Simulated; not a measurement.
# PrZn, PBE: a self-consistent calculation at fixed positions

Program: an electronic-structure code (development build), plane waves with its own PAW datasets. The cell is a crystal's, with a point defect. It was generated, and needn't be a real material.

## Input

Lengths are in Å, energies in eV and positions fractional. Keys for the starting density, mixing and convergence are left out.

```yaml
crystal:
  lattice:
    - [3.6896, 0.024075, -0.007388]
    - [0.024075, 3.757993, -0.021946]
    - [-0.007388, -0.021946, 3.730216]
  atoms:
    - { symbol: Pr, position: [0.508157, 0.513677, 0.486957] }
    - { symbol: Zn, position: [0.028667, 0.003221, 0.98892] }
kpoints:
  mp_grid: { grid: [5, 5, 5], shift: [0.0, 0.5, 0.0] }
magnetization:
  spin_polarized: false
scf:
  occupations: { method: fermi_dirac }
  lower_state_search: "off"
hamiltonian:
  pseudopotentials: { kind: paw }
  xc: pbe
basis:
  ecutwfc: 420
```

## Result

- Free energy: -10253.5659 eV per cell, -5126.7830 eV per atom (its zero depends on the PAW datasets)
- Energy extrapolated to zero smearing: -10253.3316 eV per cell
- Valence electrons: 25
- k-points at the start of the run: 63
- Spin: not polarised

Electrons near each atom are the smooth valence density's integral over a sphere (radii in Å: Pr 1.40, Zn 1.40). The spheres may overlap, only waves up to 11 Å⁻¹ are summed, and the values aren't ionic charges.

| Atom | Electrons |
|---|---|
| Pr 1 | 10.42 |
| Zn 2 | 11.20 |

Long-wave Fourier components of the smooth valence density, as its integral over the cell times exp(-iG·r), in electrons:

| h k l | d, Å | Re | Im |
|---|---|---|---|
| 0 1 0 | 3.758 | 2.18 | 0.44 |
| 0 0 1 | 3.730 | 2.18 | 0.06 |
| 1 0 0 | 3.689 | 2.08 | -1.33 |
| 0 1 -1 | 2.663 | 12.4 | -1.47 |
| 1 1 0 | 2.650 | 12.2 | -2.18 |
| 0 1 1 | 2.632 | 12.3 | 0.37 |
| 1 0 -1 | 2.628 | 12.0 | -2.52 |
| 1 0 1 | 2.618 | 12.2 | -0.72 |
| 1 -1 0 | 2.616 | 12.1 | -1.08 |
| 1 1 -1 | 2.171 | 3.42 | -1.11 |
| 1 1 1 | 2.149 | 3.56 | -0.70 |
| 1 -1 1 | 2.147 | 3.61 | -0.96 |
| 1 -1 -1 | 2.136 | 3.46 | -1.37 |
| 0 2 0 | 1.879 | 7.99 | -0.59 |

This state isn't known to be the ground state.
